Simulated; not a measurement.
# Ca4Li2, a composed functional: a self-consistent calculation at fixed positions

Program: an electronic-structure code (development build), plane waves with its own PAW datasets. The cell is a known structure type with other elements put in, at an estimated volume, with no exact symmetry. It was generated, and needn't be a real material.

## Input

Lengths are in Å, energies in eV and positions fractional. Keys for the starting density, mixing and convergence are left out.

```yaml
crystal:
  lattice:
    - [-0.04894503, 4.48631957, 0.01432151]
    - [4.44826638, -0.04894503, 0.03921701]
    - [2.1337616, 2.19462179, -7.55123444]
  atoms:
    - { symbol: Ca, position: [0.506901, 0.995869, 0.987824] }
    - { symbol: Ca, position: [0.002145, 0.523262, 0.019298] }
    - { symbol: Ca, position: [0.342249, 0.288704, 0.367126] }
    - { symbol: Ca, position: [0.624073, 0.552575, 0.689114] }
    - { symbol: Li, position: [0.161719, 0.163436, 0.733619] }
    - { symbol: Li, position: [0.864191, 0.809882, 0.265992] }
kpoints:
  mp_grid: { grid: [3, 3, 1], shift: [0, 0, 0] }
magnetization:
  spin_polarized: false
scf:
  occupations: { method: fermi_dirac }
hamiltonian:
  pseudopotentials: { kind: paw }
  xc:
    exchange: pbe
    correlation: pbe
    exx: { coeff: 0.482, omega: 0.298 }
basis:
  ecutwfc: 420
```

## Result

The hybrid ran on the mesh above. Its free energy and density were then corrected to a 4×4×3 mesh, by adding the change that a PBE run showed between the two meshes.

- Free energy: -7679.2059 eV per cell, -1279.8677 eV per atom (its zero depends on the PAW datasets)
- Valence electrons: 46
- k-points at the start of the run: 5
- Spin: not polarised

Electrons near each atom are the smooth valence density's integral over a sphere (radii in Å: Ca 1.40, Li 1.40). The spheres may overlap, only waves up to 11 Å⁻¹ are summed, and the values aren't ionic charges.

| Atom | Electrons |
|---|---|
| Ca 1 | 8.58 |
| Ca 2 | 8.57 |
| Ca 3 | 8.36 |
| Ca 4 | 8.45 |
| Li 5 | 2.87 |
| Li 6 | 2.76 |

Long-wave Fourier components of the smooth valence density, as its integral over the cell times exp(-iG·r), in electrons:

| h k l | d, Å | Re | Im |
|---|---|---|---|
| 0 0 1 | 7.577 | 7.91 | 1.28 |
| 1 0 0 | 4.309 | -6.28 | -0.96 |
| 1 0 1 | 4.293 | -1.30 | -1.13 |
| 0 1 0 | 4.287 | -6.35 | -3.22 |
| 0 1 1 | 4.247 | 0.38 | 1.71 |
| 0 0 2 | 3.788 | 3.45 | 1.39 |
| 0 1 -1 | 3.367 | 5.56 | 6.88 |
| 1 0 -1 | 3.365 | 8.10 | 4.91 |
| 1 0 2 | 3.343 | 8.31 | -4.72 |
| 0 1 2 | 3.309 | 9.28 | 4.69 |
| 1 -1 0 | 3.193 | 2.82 | -5.32 |
| 1 1 1 | 3.124 | 1.84 | 5.40 |
| 1 -1 1 | 2.951 | -16.0 | 2.85 |
| 1 -1 -1 | 2.934 | -16.2 | 0.79 |

This state isn't known to be the ground state.
